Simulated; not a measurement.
# TbO4PTl2, PBE +U: a self-consistent calculation at fixed positions

Program: an electronic-structure code (development build), plane waves with its own PAW datasets. The cell is a known structure type with other elements put in, then strained and with its atoms displaced. It was generated, and needn't be a real material.

## Input

Lengths are in Å, energies in eV and positions fractional. Keys for the starting density, mixing and convergence are left out.

```yaml
crystal:
  lattice:
    - [3.68999, 0.026455, 0.012664]
    - [0.026455, 3.736614, -0.013156]
    - [0.029887, -0.031049, 8.681387]
  atoms:
    - { symbol: Tb, position: [0.963466, 0.052053, 0.993543], spin: 6.0 }
    - { symbol: O, position: [0.415286, 0.008632, 0.85396] }
    - { symbol: O, position: [0.983739, 0.432367, 0.8327] }
    - { symbol: O, position: [0.487807, 0.018041, 0.157725] }
    - { symbol: O, position: [0.017681, 0.509289, 0.170334] }
    - { symbol: P, position: [0.9815, 0.983663, 0.480267] }
    - { symbol: Tl, position: [0.473728, 0.483488, 0.741719] }
    - { symbol: Tl, position: [0.476624, 0.547609, 0.261876] }
kpoints:
  mp_grid: { grid: [5, 5, 2], shift: [0.5, 0.0, 0.5] }
magnetization:
  spin_polarized: true
scf:
  occupations: { method: fermi_dirac }
hamiltonian:
  pseudopotentials: { kind: paw }
  xc: pbe
  hubbard:
    sites: [{ species: Tb, l: f, u_eff: 3.6 }]
    projectors: all-electron-ortho-atomic
basis:
  ecutwfc: 420
```

## Result

- Free energy: -35850.5885 eV per cell, -4481.3236 eV per atom (its zero depends on the PAW datasets)
- Energy extrapolated to zero smearing: -35850.5252 eV per cell
- Valence electrons: 74
- k-points at the start of the run: 25
- Spin: collinear
- Total spin moment of the cell: about 6.8 μB

Electrons near each atom are the smooth valence density's integral over a sphere (radii in Å: Tb 1.40, O 0.95, P 1.39, Tl 1.40). The spheres may overlap, only waves up to 11 Å⁻¹ are summed, and the values aren't ionic charges. The spin moments are the program's own, from other spheres that don't overlap.

| Atom | Electrons | Spin moment, μB |
|---|---|---|
| Tb 1 | 17.22 | 5.84 |
| O 2 | 5.83 | 0.02 |
| O 3 | 5.87 | 0.01 |
| O 4 | 5.78 | 0.05 |
| O 5 | 5.81 | 0.03 |
| P 6 | 3.87 | 0.45 |
| Tl 7 | 11.69 | 0.00 |
| Tl 8 | 11.85 | 0.01 |

Eigenvalues of the Hubbard occupation matrices (spin up; spin down):

- Tb 1 4f: 0.99 0.99 0.99 0.99 0.99 0.99 1.00; 0.01 0.01 0.02 0.02 0.02 0.06 0.88

Long-wave Fourier components of the smooth valence density, as its integral over the cell times exp(-iG·r), in electrons:

| h k l | d, Å | Re | Im |
|---|---|---|---|
| 0 0 1 | 8.681 | 24.1 | -0.14 |
| 0 0 2 | 4.340 | -10.2 | 2.64 |
| 0 1 0 | 3.736 | -0.59 | -5.05 |
| 1 0 0 | 3.690 | -0.30 | -2.22 |
| 0 1 -1 | 3.441 | 7.05 | -5.90 |
| 0 1 1 | 3.423 | 17.0 | -5.63 |
| 1 0 1 | 3.404 | 11.5 | 1.96 |
| 1 0 -1 | 3.387 | 9.88 | 0.15 |
| 0 0 3 | 2.894 | -5.04 | 1.91 |
| 0 1 -2 | 2.842 | 24.5 | -4.96 |
| 0 1 2 | 2.822 | 27.1 | -2.15 |
| 1 0 2 | 2.821 | 23.7 | 6.69 |
| 1 0 -2 | 2.802 | 21.9 | 3.99 |
| 1 1 0 | 2.644 | 7.62 | -3.26 |

This state isn't known to be the ground state. An open f shell has many self-consistent states, and a run often ends in a higher one.
